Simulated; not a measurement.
# O2, a composed functional: a self-consistent calculation at fixed positions

Program: an electronic-structure code (development build), plane waves with its own PAW datasets. The system is an isolated atom, molecule or cluster in a periodic box.

## Input

Lengths are in Å, energies in eV and positions fractional. Keys for the starting density, mixing and convergence are left out.

```yaml
crystal:
  lattice:
    - [12.511862, 0.0, 0.0]
    - [0.0, 11.000486, 0.0]
    - [0.0, 0.0, 11.746864]
  atoms:
    - { symbol: O, position: [0.431389, 0.073482, 0.822336] }
    - { symbol: O, position: [0.363558, 0.152234, 0.809177] }
kpoints:
  mp_grid: { grid: [1, 1, 1], shift: [0.0, 0.0, 0.0] }
magnetization:
  spin_polarized: false
scf:
  occupations: { method: fermi_dirac }
  lower_state_search: "off"
hamiltonian:
  pseudopotentials: { kind: paw }
  xc: { exchange: r2scan, correlation: pbe }
basis:
  ecutwfc: 500
```

## Result

- Free energy: -1130.3844 eV per cell, -565.1922 eV per atom (its zero depends on the PAW datasets)
- Energy extrapolated to zero smearing: -1130.2457 eV per cell
- Valence electrons: 12
- k-points at the start of the run: 1
- Spin: not polarised

Electrons near each atom are the smooth valence density's integral over a sphere (radii in Å: O 0.95). The spheres may overlap, only waves up to 11 Å⁻¹ are summed, and the values aren't ionic charges.

| Atom | Electrons |
|---|---|
| O 1 | 5.87 |
| O 2 | 5.87 |

Long-wave Fourier components of the smooth valence density, as its integral over the cell times exp(-iG·r), in electrons:

| h k l | d, Å | Re | Im |
|---|---|---|---|
| 1 0 0 | 12.512 | -9.17 | -6.89 |
| 0 0 1 | 11.747 | 4.70 | 10.7 |
| 0 1 0 | 11.001 | 8.58 | -7.36 |
| 1 0 1 | 8.564 | 2.54 | -10.8 |
| 1 0 -1 | 8.564 | -9.84 | 5.55 |
| 1 1 0 | 8.261 | -11.4 | 0.74 |
| 1 -1 0 | 8.261 | -2.20 | -9.97 |
| 0 1 1 | 8.029 | 10.0 | 4.83 |
| 0 1 -1 | 8.029 | -3.18 | -10.4 |
| 1 1 1 | 6.758 | -5.13 | -9.90 |
| 1 1 -1 | 6.758 | -3.80 | 10.5 |
| 1 -1 1 | 6.758 | 7.87 | -5.75 |
| 1 -1 -1 | 6.758 | -9.97 | -1.98 |
| 2 0 0 | 6.256 | 2.79 | 9.62 |

This state isn't known to be the ground state.
